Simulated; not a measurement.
# Cd2H4B4, PBE with spin-orbit coupling: a self-consistent calculation at fixed positions

Program: an electronic-structure code (development build), plane waves with its own PAW datasets. The cell is a known structure type with other elements put in, at an estimated volume. It was generated, and needn't be a real material.

## Input

Lengths are in Å, energies in eV and positions fractional. Keys for the starting density, mixing and convergence are left out.

```yaml
crystal:
  lattice:
    - [-0.087937, 0.0, 3.313752]
    - [5.515778, 0.0, 0.0]
    - [2.713921, 4.977737, 1.656876]
  atoms:
    - { symbol: Cd, position: [0.84746, 0.84746, 0.30508] }
    - { symbol: Cd, position: [0.15254, 0.15254, 0.69492] }
    - { symbol: H, position: [0.162532, 0.675914, 0.67609] }
    - { symbol: H, position: [0.838622, 0.352004, 0.32391] }
    - { symbol: H, position: [0.832, 0.5, 0.0] }
    - { symbol: B, position: [0.489, 0.115, 0.0] }
    - { symbol: B, position: [0.2154, 0.5994, 0.5592] }
    - { symbol: B, position: [0.7746, 0.1586, 0.4408] }
    - { symbol: H, position: [0.25, 0.666, 0.0] }
    - { symbol: B, position: [0.942, 0.687, 0.0] }
kpoints:
  mp_grid: { grid: [6, 4, 4], shift: [0.0, 0.5, 0.5] }
magnetization:
  noncollinear: true
  spin_orbit: true
scf:
  occupations: { method: cold, width: 0.014 }
hamiltonian:
  pseudopotentials: { kind: paw_fr }
  xc: pbe
basis:
  ecutwfc: 420
```

## Result

- Free energy: -17186.1262 eV per cell, -1718.6126 eV per atom (its zero depends on the PAW datasets)
- Energy extrapolated to zero smearing: -17186.1262 eV per cell
- Valence electrons: 56
- k-points at the start of the run: 48
- Spin: spinor wavefunctions, with every site's spin moment under 0.01 μB

Electrons near each atom are the smooth valence density's integral over a sphere (radii in Å: Cd 1.40, H 0.66, B 1.15). The spheres may overlap, only waves up to 11 Å⁻¹ are summed, and the values aren't ionic charges.

| Atom | Electrons |
|---|---|
| Cd 1 | 19.29 |
| Cd 2 | 19.29 |
| H 3 | 1.04 |
| H 4 | 1.04 |
| H 5 | 0.88 |
| B 6 | 2.38 |
| B 7 | 3.20 |
| B 8 | 3.20 |
| H 9 | 0.95 |
| B 10 | 3.40 |

Long-wave Fourier components of the smooth valence density, as its integral over the cell times exp(-iG·r), in electrons:

| h k l | d, Å | Re | Im |
|---|---|---|---|
| 0 0 1 | 4.978 | -10.3 | 0.00 |
| 0 1 0 | 4.823 | 17.2 | 0.92 |
| 0 1 1 | 4.823 | 17.2 | 0.92 |
| 1 0 0 | 3.144 | 17.6 | 0.31 |
| 1 0 1 | 3.144 | 17.6 | 0.31 |
| 1 -1 0 | 2.874 | 20.9 | -0.68 |
| 0 1 -1 | 2.843 | -23.2 | 1.85 |
| 0 1 2 | 2.843 | -23.2 | 1.85 |
| 1 1 1 | 2.808 | 21.0 | -0.37 |
| 0 2 1 | 2.757 | 26.4 | -0.52 |
| 1 -1 1 | 2.489 | -7.45 | -2.89 |
| 1 -1 -1 | 2.489 | -7.44 | -2.89 |
| 0 0 2 | 2.489 | -14.0 | 0.00 |
| 1 1 0 | 2.445 | -7.00 | 2.10 |

This state isn't known to be the ground state.
